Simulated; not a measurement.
# Se4Cr2K2, PBE +U: a self-consistent calculation at fixed positions

Program: an electronic-structure code (development build), plane waves with its own PAW datasets. The cell is strained, with displaced atoms. It was generated, and needn't be a real material.

## Input

Lengths are in Å, energies in eV and positions fractional. Keys for the starting density, mixing and convergence are left out.

```yaml
crystal:
  lattice:
    - [3.367281, 5.824348, 0.012869]
    - [3.368831, -1.942344, -0.004782]
    - [-1.120759, 1.924733, -7.504771]
  atoms:
    - { symbol: Se, position: [0.390654, 0.314374, 0.16007] }
    - { symbol: Se, position: [0.878189, 0.799601, 0.179271] }
    - { symbol: Se, position: [0.13906, 0.07823, 0.846653] }
    - { symbol: Se, position: [0.578423, 0.622545, 0.8229] }
    - { symbol: Cr, position: [0.248133, 0.752784, 0.984851], spin: 3.0 }
    - { symbol: Cr, position: [0.746051, 0.287809, 0.974199], spin: 3.0 }
    - { symbol: K, position: [0.97546, 0.551946, 0.520021] }
    - { symbol: K, position: [0.442485, 0.990743, 0.4909] }
kpoints:
  mp_grid: { grid: [3, 5, 3], shift: [0.5, 0.5, 0.5] }
magnetization:
  spin_polarized: true
scf:
  occupations: { method: cold, width: 0.0575 }
hamiltonian:
  pseudopotentials: { kind: paw }
  xc: pbe
  hubbard:
    projectors: all-electron-ortho-atomic
    sites:
      - { species: Cr, l: d, u_eff: 6.84 }
      - { species: Se, l: p, u_eff: 0.0 }
    v: [{ species: [Cr, Se], l: [d, p], v: 0.64, r_cut: 2.46 }]
basis:
  ecutwfc: 420
```

## Result

- Free energy: -31704.9372 eV per cell, -3963.1171 eV per atom (its zero depends on the PAW datasets)
- Energy extrapolated to zero smearing: -31704.9372 eV per cell
- Valence electrons: 110
- k-points at the start of the run: 23
- Spin: collinear
- Total spin moment of the cell: about 6.0 μB

Electrons near each atom are the smooth valence density's integral over a sphere (radii in Å: Se 1.40, Cr 1.40, K 1.40). The spheres may overlap, only waves up to 11 Å⁻¹ are summed, and the values aren't ionic charges. The spin moments are the program's own, from other spheres that don't overlap.

| Atom | Electrons | Spin moment, μB |
|---|---|---|
| Se 1 | 15.09 | -0.34 |
| Se 2 | 15.02 | -0.32 |
| Se 3 | 15.42 | -0.18 |
| Se 4 | 15.20 | -0.27 |
| Cr 5 | 13.69 | 2.95 |
| Cr 6 | 13.14 | 3.48 |
| K 7 | 7.86 | -0.01 |
| K 8 | 7.86 | -0.02 |

Long-wave Fourier components of the smooth valence density, as its integral over the cell times exp(-iG·r), in electrons:

| h k l | d, Å | Re | Im |
|---|---|---|---|
| 0 0 1 | 7.509 | 39.5 | 3.36 |
| 1 0 0 | 6.657 | -4.06 | -4.98 |
| 1 0 1 | 5.381 | 0.87 | -4.92 |
| 1 0 -1 | 4.660 | -5.11 | -0.04 |
| 0 1 0 | 3.767 | -1.04 | 5.80 |
| 0 1 -1 | 3.762 | 0.19 | -2.69 |
| 0 0 2 | 3.755 | 6.82 | 5.18 |
| 1 0 2 | 3.493 | 5.04 | -5.22 |
| 1 1 0 | 3.332 | 6.83 | -4.30 |
| 2 0 0 | 3.329 | -3.45 | 6.43 |
| 1 -1 1 | 3.326 | 3.64 | -6.79 |
| 1 -1 0 | 3.228 | 12.7 | -18.9 |
| 1 1 -1 | 3.227 | -9.30 | -16.1 |
| 2 0 1 | 3.220 | 12.2 | -6.02 |

This state isn't known to be the ground state.
